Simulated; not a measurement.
# Rh3Cr3As3, a composed functional: a self-consistent calculation at fixed positions

Program: an electronic-structure code (development build), plane waves with its own PAW datasets. The cell is strained, with displaced atoms. It was generated, and needn't be a real material.

## Input

Lengths are in Å, energies in eV and positions fractional. Keys for the starting density, mixing and convergence are left out.

```yaml
crystal:
  lattice:
    - [6.46365, -0.022487, -0.07645]
    - [-3.2513, 5.468058, -0.10045]
    - [-0.044524, -0.093258, 3.701694]
  atoms:
    - { symbol: Rh, position: [0.276906, 0.009034, 0.967212] }
    - { symbol: Rh, position: [0.752806, 0.742402, 0.996343] }
    - { symbol: Rh, position: [0.000449, 0.251581, 0.019491] }
    - { symbol: Cr, position: [0.572252, 0.990393, 0.506734] }
    - { symbol: Cr, position: [0.372511, 0.392829, 0.500252] }
    - { symbol: Cr, position: [0.995904, 0.575037, 0.506963] }
    - { symbol: As, position: [0.018741, 0.98598, 0.492994] }
    - { symbol: As, position: [0.359126, 0.697033, 0.945287] }
    - { symbol: As, position: [0.647078, 0.331653, 0.002465] }
kpoints:
  mp_grid: { grid: [3, 4, 5], shift: [0.5, 0.5, 0.0] }
magnetization:
  spin_polarized: false
scf:
  occupations: { method: fermi_dirac, width: 0.0217 }
  lower_state_search: "off"
hamiltonian:
  pseudopotentials: { kind: paw }
  xc:
    exchange: { pbe: { weight: 1.0, kappa: 0.688, mu: 0.216 } }
    correlation: lyp
basis:
  ecutwfc: 420
```

## Result

- Free energy: -43868.0716 eV per cell, -4874.2302 eV per atom (its zero depends on the PAW datasets)
- Energy extrapolated to zero smearing: -43868.0589 eV per cell
- Valence electrons: 138
- k-points at the start of the run: 30
- Spin: not polarised

Electrons near each atom are the smooth valence density's integral over a sphere (radii in Å: Rh 1.40, Cr 1.40, As 1.40). The spheres may overlap, only waves up to 11 Å⁻¹ are summed, and the values aren't ionic charges.

| Atom | Electrons |
|---|---|
| Rh 1 | 16.88 |
| Rh 2 | 16.62 |
| Rh 3 | 16.43 |
| Cr 4 | 13.37 |
| Cr 5 | 13.36 |
| Cr 6 | 13.27 |
| As 7 | 14.78 |
| As 8 | 14.69 |
| As 9 | 14.71 |

Long-wave Fourier components of the smooth valence density, as its integral over the cell times exp(-iG·r), in electrons:

| h k l | d, Å | Re | Im |
|---|---|---|---|
| 1 -1 0 | 5.579 | 4.34 | -2.63 |
| 1 0 0 | 5.540 | 2.01 | -4.17 |
| 0 1 0 | 5.452 | 7.86 | -0.08 |
| 0 0 1 | 3.697 | 15.8 | 5.42 |
| 2 -1 0 | 3.231 | 11.8 | 2.71 |
| 1 -2 0 | 3.179 | 6.32 | -3.89 |
| 1 1 0 | 3.157 | -0.37 | -7.44 |
| 1 0 -1 | 3.143 | -12.2 | 9.10 |
| 0 1 -1 | 3.135 | 3.26 | -0.99 |
| 1 -1 1 | 3.089 | -1.86 | -3.87 |
| 1 -1 -1 | 3.075 | -2.71 | 1.95 |
| 1 0 1 | 3.011 | -2.97 | 0.49 |
| 0 1 1 | 2.990 | -6.83 | 0.57 |
| 2 -2 0 | 2.789 | 6.13 | -2.50 |

This state isn't known to be the ground state.
